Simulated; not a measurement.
# Li8Mn4Si4O16, PBE: a self-consistent calculation at fixed positions

Program: an electronic-structure code (development build), plane waves with its own PAW datasets. The cell is a slab in vacuum. It was generated, and needn't be a real material.

## Input

Lengths are in Å, energies in eV and positions fractional. Keys for the starting density, mixing and convergence are left out.

```yaml
crystal:
  lattice:
    - [4.982895, 0.0, 0.0]
    - [0.123372, -5.583087, 0.0]
    - [0.0, 0.0, 28.20113683]
  atoms:
    - { symbol: Li, position: [0.968394, 0.839186, 0.36072183] }
    - { symbol: Li, position: [0.932495, 0.808302, 0.57968837] }
    - { symbol: Li, position: [0.486766, 0.163097, 0.35660015] }
    - { symbol: Li, position: [0.443265, 0.161217, 0.57818305] }
    - { symbol: Li, position: [0.963321, 0.828435, 0.47125401] }
    - { symbol: Li, position: [0.912094, 0.819327, 0.69008517] }
    - { symbol: Li, position: [0.448245, 0.162256, 0.46921132] }
    - { symbol: Li, position: [0.416627, 0.159643, 0.68844585] }
    - { symbol: Mn, position: [0.990244, 0.327917, 0.30218582] }
    - { symbol: Mn, position: [0.940491, 0.327945, 0.52418535] }
    - { symbol: Mn, position: [0.463492, 0.665109, 0.41226997] }
    - { symbol: Mn, position: [0.432441, 0.654947, 0.63714964] }
    - { symbol: Si, position: [0.963874, 0.307339, 0.40965781] }
    - { symbol: Si, position: [0.916238, 0.31457, 0.63148496] }
    - { symbol: Si, position: [0.482536, 0.673808, 0.30215651] }
    - { symbol: Si, position: [0.442858, 0.655754, 0.52386712] }
    - { symbol: O, position: [0.152383, 0.696906, 0.30140629] }
    - { symbol: O, position: [0.108772, 0.673613, 0.52298988] }
    - { symbol: O, position: [0.614022, 0.307121, 0.41135854] }
    - { symbol: O, position: [0.588147, 0.296266, 0.63698285] }
    - { symbol: O, position: [0.567699, 0.379454, 0.30211254] }
    - { symbol: O, position: [0.545045, 0.374548, 0.52311759] }
    - { symbol: O, position: [0.072209, 0.602599, 0.41267195] }
    - { symbol: O, position: [0.027204, 0.607722, 0.63394987] }
    - { symbol: O, position: [0.088435, 0.170719, 0.3679051] }
    - { symbol: O, position: [0.04432, 0.156512, 0.5879387] }
    - { symbol: O, position: [0.572304, 0.826597, 0.34816977] }
    - { symbol: O, position: [0.545929, 0.81284, 0.56794865] }
    - { symbol: O, position: [0.06181, 0.165491, 0.46164142] }
    - { symbol: O, position: [0.029319, 0.147684, 0.67886048] }
    - { symbol: O, position: [0.545904, 0.810953, 0.4768182] }
    - { symbol: O, position: [0.531794, 0.808561, 0.69859371] }
kpoints:
  mp_grid: { grid: [4, 3, 1], shift: [0.0, 0.0, 0.0] }
magnetization:
  spin_polarized: false
scf:
  occupations: { method: fermi_dirac, width: 0.0876 }
  lower_state_search: "off"
hamiltonian:
  pseudopotentials: { kind: paw }
  xc: pbe
efield:
  axis: 3
  dipole_correction: true
basis:
  ecutwfc: 420
```

## Result

- Free energy: -28867.5685 eV per cell, -902.1115 eV per atom (its zero depends on the PAW datasets)
- Energy extrapolated to zero smearing: -28867.1374 eV per cell
- Valence electrons: 196
- k-points at the start of the run: 7
- Spin: not polarised

Electrons near each atom are the smooth valence density's integral over a sphere (radii in Å: Li 1.40, Mn 1.40, Si 1.40, O 0.95). The spheres may overlap, only waves up to 11 Å⁻¹ are summed, and the values aren't ionic charges.

| Atom | Electrons |
|---|---|
| Li 1 | 3.38 |
| Li 2 | 3.59 |
| Li 3 | 3.77 |
| Li 4 | 3.43 |
| Li 5 | 3.56 |
| Li 6 | 3.24 |
| Li 7 | 3.52 |
| Li 8 | 3.36 |
| Mn 9 | 14.03 |
| Mn 10 | 14.46 |
| Mn 11 | 14.45 |
| Mn 12 | 14.30 |
| Si 13 | 6.51 |
| Si 14 | 6.43 |
| Si 15 | 5.81 |
| Si 16 | 7.00 |
| O 17 | 5.71 |
| O 18 | 5.81 |
| O 19 | 5.74 |
| O 20 | 5.80 |
| O 21 | 5.70 |
| O 22 | 5.83 |
| O 23 | 5.74 |
| O 24 | 5.73 |
| O 25 | 5.90 |
| O 26 | 5.79 |
| O 27 | 5.81 |
| O 28 | 5.82 |
| O 29 | 5.76 |
| O 30 | 5.72 |
| O 31 | 5.79 |
| O 32 | 5.49 |

Long-wave Fourier components of the smooth valence density, as its integral over the cell times exp(-iG·r), in electrons:

| h k l | d, Å | Re | Im |
|---|---|---|---|
| 0 0 1 | 28.201 | -138 | -9.87 |
| 0 0 2 | 14.101 | 24.0 | 3.52 |
| 0 0 3 | 9.400 | 40.0 | 8.93 |
| 0 0 4 | 7.050 | -22.1 | -6.83 |
| 0 0 5 | 5.640 | -18.0 | -7.65 |
| 0 1 0 | 5.583 | -25.3 | -0.50 |
| 0 1 1 | 5.477 | 9.52 | 10.0 |
| 0 1 -1 | 5.477 | 26.2 | -10.4 |
| 0 1 2 | 5.191 | -0.42 | -3.65 |
| 0 1 -2 | 5.191 | -6.81 | 3.54 |
| 1 0 0 | 4.982 | -1.41 | -3.74 |
| 1 0 1 | 4.906 | 0.59 | -6.16 |
| 1 0 -1 | 4.906 | 3.15 | 10.0 |
| 0 1 3 | 4.800 | 6.56 | -5.29 |

This state isn't known to be the ground state.
